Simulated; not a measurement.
# Ta2S4, r2SCAN: a self-consistent calculation at fixed positions

Program: an electronic-structure code (development build), plane waves with its own PAW datasets. The cell is a known structure type with other elements put in, at an estimated volume, with no exact symmetry. It was generated, and needn't be a real material.

## Input

Lengths are in Å, energies in eV and positions fractional. Keys for the starting density, mixing and convergence are left out.

```yaml
crystal:
  lattice:
    - [3.12210681, 0.05052235, 0.10422131]
    - [-1.51729879, 2.72300317, -0.06438906]
    - [0.38043711, -0.05175349, 12.53222225]
  atoms:
    - { symbol: Ta, position: [0.010515, 0.997914, 0.250142] }
    - { symbol: Ta, position: [0.980283, 0.003589, 0.749536] }
    - { symbol: S, position: [0.332951, 0.666047, 0.116303] }
    - { symbol: S, position: [0.653304, 0.324637, 0.623184] }
    - { symbol: S, position: [0.334825, 0.670164, 0.381382] }
    - { symbol: S, position: [0.660564, 0.342456, 0.878229] }
kpoints:
  mp_grid: { grid: [7, 7, 2], shift: [0.0, 0.5, 0.0] }
magnetization:
  spin_polarized: false
scf:
  occupations: { method: fermi_dirac }
  lower_state_search: "off"
hamiltonian:
  pseudopotentials: { kind: paw }
  xc: r2scan
basis:
  ecutwfc: 500
```

## Result

- Free energy: -23518.1276 eV per cell, -3919.6879 eV per atom (its zero depends on the PAW datasets)
- Energy extrapolated to zero smearing: -23518.0627 eV per cell
- Valence electrons: 50
- k-points at the start of the run: 50
- Spin: not polarised

Electrons near each atom are the smooth valence density's integral over a sphere (radii in Å: Ta 1.40, S 1.32). The spheres may overlap, only waves up to 11 Å⁻¹ are summed, and the values aren't ionic charges.

| Atom | Electrons |
|---|---|
| Ta 1 | 11.48 |
| Ta 2 | 11.62 |
| S 3 | 5.51 |
| S 4 | 5.60 |
| S 5 | 5.53 |
| S 6 | 5.58 |

Long-wave Fourier components of the smooth valence density, as the integral over the cell of the density times exp(-iG·r), in electrons:

| h k l | d, Å | Re | Im |
|---|---|---|---|
| 0 0 1 | 12.512 | 0.04 | 0.26 |
| 0 0 2 | 6.256 | -20.4 | -0.03 |
| 0 0 3 | 4.171 | 0.31 | -0.49 |
| 0 0 4 | 3.128 | 2.59 | -0.01 |
| 1 0 0 | 2.749 | 7.01 | 0.22 |
| 0 1 0 | 2.747 | 7.35 | -0.05 |
| 1 0 1 | 2.715 | -6.21 | -0.20 |
| 0 1 -1 | 2.689 | -5.58 | 0.14 |
| 0 1 1 | 2.678 | 5.09 | 0.01 |
| 1 -1 0 | 2.674 | 7.26 | 0.23 |
| 1 0 -1 | 2.657 | 6.02 | 0.24 |
| 1 -1 1 | 2.647 | 3.81 | 0.06 |
| 1 -1 -1 | 2.583 | -3.46 | -0.12 |
| 1 0 2 | 2.566 | -10.9 | -0.49 |

This state isn't known to be the ground state.
